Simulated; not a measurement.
# C2Sr2Se6, r2SCAN with spin-orbit coupling: a self-consistent calculation at fixed positions

Program: an electronic-structure code (development build), plane waves with its own PAW datasets. The cell is a known structure type with other elements put in, at an estimated volume. It was generated, and needn't be a real material.

## Input

Lengths are in Å, energies in eV and positions fractional. Keys for the starting density, mixing and convergence are left out.

```yaml
crystal:
  lattice:
    - [3.401253, 5.891141, 0.0]
    - [-3.401253, 5.891141, 0.0]
    - [0.0, 0.0, 5.697524]
  atoms:
    - { symbol: C, position: [0.0, 0.0, 0.0] }
    - { symbol: C, position: [0.0, 0.0, 0.5] }
    - { symbol: Sr, position: [0.3333, 0.3334, 0.75] }
    - { symbol: Sr, position: [0.6666, 0.6667, 0.25] }
    - { symbol: Se, position: [0.1684, 0.1684, 0.25] }
    - { symbol: Se, position: [0.8316, 0.3368, 0.75] }
    - { symbol: Se, position: [0.6632, 0.1684, 0.25] }
    - { symbol: Se, position: [0.8316, 0.8316, 0.75] }
    - { symbol: Se, position: [0.1684, 0.6632, 0.25] }
    - { symbol: Se, position: [0.3368, 0.8316, 0.75] }
kpoints:
  mp_grid: { grid: [3, 3, 3], shift: [0.0, 0.0, 0.0] }
magnetization:
  noncollinear: true
  spin_orbit: true
scf:
  occupations: { method: gaussian, width: 0.0309 }
hamiltonian:
  pseudopotentials: { kind: paw_fr }
  xc: r2scan
basis:
  ecutwfc: 500
```

## Result

- Free energy: -40451.6824 eV per cell, -4045.1682 eV per atom (its zero depends on the PAW datasets)
- Energy extrapolated to zero smearing: -40451.6779 eV per cell
- Valence electrons: 124
- k-points at the start of the run: 8
- Spin: spinor wavefunctions, with every site's spin moment under 0.01 μB

Electrons near each atom are the smooth valence density's integral over a sphere (radii in Å: C 1.06, Sr 1.40, Se 1.40). The spheres may overlap, only waves up to 11 Å⁻¹ are summed, and the values aren't ionic charges.

| Atom | Electrons |
|---|---|
| C 1 | 3.15 |
| C 2 | 3.15 |
| Sr 3 | 7.94 |
| Sr 4 | 7.94 |
| Se 5 | 14.86 |
| Se 6 | 14.86 |
| Se 7 | 14.86 |
| Se 8 | 14.86 |
| Se 9 | 14.86 |
| Se 10 | 14.86 |

Long-wave Fourier components of the smooth valence density, as its integral over the cell times exp(-iG·r), in electrons:

| h k l | d, Å | Re | Im |
|---|---|---|---|
| 0 1 0 | 5.891 | 12.3 | 0.00 |
| 1 0 0 | 5.891 | 12.3 | 0.00 |
| 1 1 0 | 5.891 | 12.3 | 0.00 |
| 0 1 1 | 4.096 | -12.0 | 0.00 |
| 0 1 -1 | 4.096 | 12.0 | 0.00 |
| 1 0 1 | 4.096 | -12.0 | 0.00 |
| 1 0 -1 | 4.096 | 12.0 | 0.00 |
| 1 1 1 | 4.096 | 12.0 | 0.00 |
| 1 1 -1 | 4.096 | -12.0 | 0.00 |
| 1 -1 0 | 3.401 | -8.28 | 0.01 |
| 1 2 0 | 3.401 | -8.28 | 0.00 |
| 2 1 0 | 3.401 | -8.28 | 0.00 |
| 0 2 0 | 2.946 | -32.3 | 0.00 |
| 2 0 0 | 2.946 | -32.3 | 0.00 |

This state isn't known to be the ground state.
